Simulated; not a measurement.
# LaGe2O4I, LDA: a self-consistent calculation at fixed positions

Program: an electronic-structure code (development build), plane waves with its own PAW datasets. The cell is a known structure type with other elements put in, at an estimated volume. It was generated, and needn't be a real material.

## Input

Lengths are in Å, energies in eV and positions fractional. Keys for the starting density, mixing and convergence are left out.

```yaml
crystal:
  lattice:
    - [3.72124, 0.0, 0.0]
    - [0.0, 3.72124, 0.0]
    - [0.0, 0.0, 8.980829]
  atoms:
    - { symbol: La, position: [0.0, 0.0, 0.0] }
    - { symbol: Ge, position: [0.5, 0.5, 0.7344] }
    - { symbol: Ge, position: [0.5, 0.5, 0.2656] }
    - { symbol: O, position: [0.5, 0.0, 0.847] }
    - { symbol: O, position: [0.0, 0.5, 0.847] }
    - { symbol: O, position: [0.5, 0.0, 0.153] }
    - { symbol: O, position: [0.0, 0.5, 0.153] }
    - { symbol: I, position: [0.0, 0.0, 0.5] }
kpoints:
  mp_grid: { grid: [5, 5, 2], shift: [0.5, 0.5, 0.5] }
magnetization:
  spin_polarized: false
scf:
  occupations: { method: fermi_dirac }
  lower_state_search: "off"
hamiltonian:
  pseudopotentials: { kind: paw }
  xc: lda
basis:
  ecutwfc: 420
```

## Result

- Free energy: -24086.4351 eV per cell, -3010.8044 eV per atom (its zero depends on the PAW datasets)
- Energy extrapolated to zero smearing: -24086.3578 eV per cell
- Valence electrons: 80
- k-points at the start of the run: 6
- Spin: not polarised

Electrons near each atom are the smooth valence density's integral over a sphere (radii in Å: La 1.40, Ge 1.40, O 0.95, I 1.40). The spheres may overlap, only waves up to 11 Å⁻¹ are summed, and the values aren't ionic charges.

| Atom | Electrons |
|---|---|
| La 1 | 8.67 |
| Ge 2 | 12.79 |
| Ge 3 | 12.79 |
| O 4 | 5.67 |
| O 5 | 5.67 |
| O 6 | 5.67 |
| O 7 | 5.67 |
| I 8 | 14.94 |

Long-wave Fourier components of the smooth valence density, as its integral over the cell times exp(-iG·r), in electrons:

| h k l | d, Å | Re | Im |
|---|---|---|---|
| 0 0 1 | 8.981 | 4.57 | 0.00 |
| 0 0 2 | 4.490 | -9.78 | 0.00 |
| 0 1 0 | 3.721 | -3.58 | 0.00 |
| 1 0 0 | 3.721 | -3.58 | 0.00 |
| 0 1 1 | 3.438 | -3.98 | 0.00 |
| 0 1 -1 | 3.438 | -3.98 | 0.00 |
| 1 0 1 | 3.438 | -3.98 | 0.00 |
| 1 0 -1 | 3.438 | -3.98 | 0.00 |
| 0 0 3 | 2.994 | -17.6 | 0.00 |
| 0 1 2 | 2.865 | 31.7 | 0.00 |
| 0 1 -2 | 2.865 | 31.7 | 0.00 |
| 1 0 2 | 2.865 | 31.7 | 0.00 |
| 1 0 -2 | 2.865 | 31.7 | 0.00 |
| 1 1 0 | 2.631 | 13.5 | 0.00 |

This state isn't known to be the ground state.
